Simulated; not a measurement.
# CsF6Ta, r2SCAN: a self-consistent calculation at fixed positions

Program: an electronic-structure code (development build), plane waves with its own PAW datasets. The cell is a known structure type with other elements put in, at an estimated volume. It was generated, and needn't be a real material. It carries a charge of +1 e.

## Input

Lengths are in Å, energies in eV and positions fractional. Keys for the starting density, mixing and convergence are left out.

```yaml
crystal:
  lattice:
    - [3.904287, 2.254143, 2.700808]
    - [-3.904287, 2.254143, 2.700808]
    - [0.0, -4.508285, 2.700808]
  atoms:
    - { symbol: Cs, position: [0.0, 0.0, 0.0], spin: 0.125 }
    - { symbol: F, position: [0.208, 0.5809, 0.3068], spin: 0.125 }
    - { symbol: F, position: [0.3068, 0.208, 0.5809], spin: 0.125 }
    - { symbol: F, position: [0.5809, 0.3068, 0.208], spin: 0.125 }
    - { symbol: F, position: [0.792, 0.4191, 0.6932], spin: 0.125 }
    - { symbol: F, position: [0.6932, 0.792, 0.4191], spin: 0.125 }
    - { symbol: F, position: [0.4191, 0.6932, 0.792], spin: 0.125 }
    - { symbol: Ta, position: [0.5, 0.5, 0.5], spin: 0.125 }
kpoints:
  mp_grid: { grid: [4, 4, 4], shift: [0.5, 0.5, 0.5] }
magnetization:
  spin_polarized: true
scf:
  occupations: { method: fermi_dirac, width: 0.026 }
hamiltonian:
  pseudopotentials: { kind: paw }
  xc: r2scan
basis:
  ecutwfc: 500
total_charge: 1.0
```

## Result

- Free energy: -20499.1928 eV per cell, -2562.3991 eV per atom (its zero depends on the PAW datasets)
- Energy extrapolated to zero smearing: -20499.1846 eV per cell
- Valence electrons: 63
- k-points at the start of the run: 12
- Spin: collinear
- Total spin moment of the cell: about 1.0 μB

Electrons near each atom are the smooth valence density's integral over a sphere (radii in Å: Cs 1.40, F 0.96, Ta 1.40). The spheres may overlap, only waves up to 11 Å⁻¹ are summed, and the values aren't ionic charges. The spin moments are the program's own, from other spheres that don't overlap.

| Atom | Electrons | Spin moment, μB |
|---|---|---|
| Cs 1 | 6.64 | 0.02 |
| F 2 | 6.71 | 0.16 |
| F 3 | 6.71 | 0.16 |
| F 4 | 6.71 | 0.16 |
| F 5 | 6.71 | 0.16 |
| F 6 | 6.71 | 0.16 |
| F 7 | 6.71 | 0.16 |
| Ta 8 | 12.62 | -0.02 |

Long-wave Fourier components of the smooth valence density, as the integral over the cell of the density times exp(-iG·r), in electrons:

| h k l | d, Å | Re | Im |
|---|---|---|---|
| 0 0 1 | 5.192 | -16.0 | 0.00 |
| 0 1 0 | 5.192 | -16.0 | 0.00 |
| 1 0 0 | 5.192 | -16.0 | 0.00 |
| 1 -1 0 | 3.904 | 12.2 | 0.00 |
| 0 1 -1 | 3.904 | 12.2 | 0.00 |
| 1 0 -1 | 3.904 | 12.2 | 0.00 |
| 0 1 1 | 3.475 | 11.3 | 0.00 |
| 1 0 1 | 3.475 | 11.3 | 0.00 |
| 1 1 0 | 3.475 | 11.3 | 0.00 |
| 1 -1 1 | 3.120 | -9.04 | 0.00 |
| 1 -1 -1 | 3.120 | -9.04 | 0.00 |
| 1 1 -1 | 3.120 | -9.04 | 0.00 |
| 1 1 1 | 2.701 | 21.9 | 0.00 |
| 0 0 2 | 2.596 | -3.46 | 0.00 |

This state isn't known to be the ground state.
